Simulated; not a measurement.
# Yb2Fe4, PBE: a self-consistent calculation at fixed positions

Program: an electronic-structure code (development build), plane waves with its own PAW datasets. The cell is strained, with displaced atoms. It was generated, and needn't be a real material.

## Input

Lengths are in Å, energies in eV and positions fractional. Keys for the starting density, mixing and convergence are left out.

```yaml
crystal:
  lattice:
    - [-0.035416, 3.51888, 3.385559]
    - [3.678763, -0.12698, 3.477122]
    - [3.53136, 3.463041, 0.020424]
  atoms:
    - { symbol: Yb, position: [0.002817, 0.995981, 0.003429] }
    - { symbol: Yb, position: [0.258952, 0.241252, 0.256668] }
    - { symbol: Fe, position: [0.6189, 0.610355, 0.636774] }
    - { symbol: Fe, position: [0.123739, 0.640372, 0.626353] }
    - { symbol: Fe, position: [0.620942, 0.617469, 0.133257] }
    - { symbol: Fe, position: [0.631813, 0.126703, 0.623809] }
kpoints:
  mp_grid: { grid: [5, 4, 5], shift: [0.0, 0.5, 0.5] }
magnetization:
  spin_polarized: true
scf:
  occupations: { method: fermi_dirac }
hamiltonian:
  pseudopotentials: { kind: paw }
  xc: pbe
basis:
  ecutwfc: 420
```

## Result

- Free energy: -45511.4112 eV per cell, -7585.2352 eV per atom (its zero depends on the PAW datasets)
- Energy extrapolated to zero smearing: -45511.2163 eV per cell
- Valence electrons: 112
- k-points at the start of the run: 50
- Spin: collinear
- Total spin moment of the cell: about 6.6 μB

Electrons near each atom are the smooth valence density's integral over a sphere (radii in Å: Yb 1.40, Fe 1.40). The spheres may overlap, only waves up to 11 Å⁻¹ are summed, and the values aren't ionic charges. The spin moments are the program's own, from other spheres that don't overlap.

| Atom | Electrons | Spin moment, μB |
|---|---|---|
| Yb 1 | 22.32 | 0.19 |
| Yb 2 | 22.34 | 0.20 |
| Fe 3 | 15.97 | 1.61 |
| Fe 4 | 15.95 | 1.67 |
| Fe 5 | 15.96 | 1.70 |
| Fe 6 | 15.92 | 1.69 |

Long-wave Fourier components of the smooth valence density, as its integral over the cell times exp(-iG·r), in electrons:

| h k l | d, Å | Re | Im |
|---|---|---|---|
| 0 1 0 | 4.214 | 1.12 | -0.55 |
| 1 0 0 | 4.069 | -0.75 | -0.88 |
| 1 1 1 | 4.022 | -0.38 | 1.85 |
| 0 0 1 | 3.992 | -0.16 | -0.61 |
| 0 1 1 | 3.618 | -1.00 | -0.10 |
| 1 0 1 | 3.550 | -0.48 | 1.07 |
| 1 1 0 | 3.419 | 4.26 | 0.23 |
| 1 -1 0 | 2.600 | 29.8 | -3.84 |
| 1 2 1 | 2.525 | 29.1 | -1.87 |
| 0 1 -1 | 2.487 | 28.6 | 2.03 |
| 1 1 2 | 2.473 | 28.6 | -2.70 |
| 1 0 -1 | 2.447 | 28.4 | -0.47 |
| 2 1 1 | 2.440 | 28.4 | -2.34 |
| 0 2 1 | 2.221 | 26.1 | 25.4 |

This state isn't known to be the ground state.
